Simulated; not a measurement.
# Sb4H2Sc2, PBE: a self-consistent calculation at fixed positions

Program: an electronic-structure code (development build), plane waves with its own PAW datasets. The cell is a known structure type with other elements put in, at an estimated volume. It was generated, and needn't be a real material.

## Input

Lengths are in Å, energies in eV and positions fractional. Keys for the starting density, mixing and convergence are left out.

```yaml
crystal:
  lattice:
    - [4.386241, 0.0, 0.0]
    - [2.193121, -5.189172, 0.0]
    - [0.0, 0.0, -7.02646]
  atoms:
    - { symbol: Sb, position: [0.364, 0.272, 0.05] }
    - { symbol: Sb, position: [0.636, 0.728, 0.55] }
    - { symbol: Sb, position: [0.636, 0.728, 0.95] }
    - { symbol: Sb, position: [0.364, 0.272, 0.45] }
    - { symbol: H, position: [0.204, 0.592, 0.75] }
    - { symbol: H, position: [0.796, 0.408, 0.25] }
    - { symbol: Sc, position: [0.915, 0.17, 0.75] }
    - { symbol: Sc, position: [0.085, 0.83, 0.25] }
kpoints:
  mp_grid: { grid: [5, 4, 3], shift: [0.0, 0.0, 0.5] }
magnetization:
  spin_polarized: false
scf:
  occupations: { method: fermi_dirac }
  lower_state_search: "off"
hamiltonian:
  pseudopotentials: { kind: paw }
  xc: pbe
basis:
  ecutwfc: 420
```

## Result

- Free energy: -30240.2283 eV per cell, -3780.0285 eV per atom (its zero depends on the PAW datasets)
- Energy extrapolated to zero smearing: -30240.1704 eV per cell
- Valence electrons: 84
- k-points at the start of the run: 22
- Spin: not polarised

Electrons near each atom are the smooth valence density's integral over a sphere (radii in Å: Sb 1.40, H 0.66, Sc 1.40). The spheres may overlap, only waves up to 11 Å⁻¹ are summed, and the values aren't ionic charges.

| Atom | Electrons |
|---|---|
| Sb 1 | 13.12 |
| Sb 2 | 13.12 |
| Sb 3 | 13.12 |
| Sb 4 | 13.12 |
| H 5 | 0.53 |
| H 6 | 0.53 |
| Sc 7 | 9.40 |
| Sc 8 | 9.40 |

Long-wave Fourier components of the smooth valence density, as its integral over the cell times exp(-iG·r), in electrons:

| h k l | d, Å | Re | Im |
|---|---|---|---|
| 0 1 0 | 5.189 | 0.14 | 0.00 |
| 0 1 1 | 4.174 | -0.61 | 0.00 |
| 0 1 -1 | 4.174 | 0.61 | 0.00 |
| 1 1 0 | 4.040 | -14.7 | 0.00 |
| 1 0 0 | 4.040 | -14.7 | 0.00 |
| 0 0 2 | 3.513 | 16.7 | 0.00 |
| 1 1 1 | 3.502 | 15.0 | 0.00 |
| 1 1 -1 | 3.502 | -15.0 | 0.00 |
| 1 0 1 | 3.502 | -15.0 | 0.00 |
| 1 0 -1 | 3.502 | 15.0 | 0.00 |
| 0 1 2 | 2.909 | -8.50 | 0.00 |
| 0 1 -2 | 2.909 | -8.50 | 0.00 |
| 1 2 0 | 2.716 | 25.8 | 0.00 |
| 1 -1 0 | 2.716 | 25.8 | 0.00 |

This state isn't known to be the ground state.
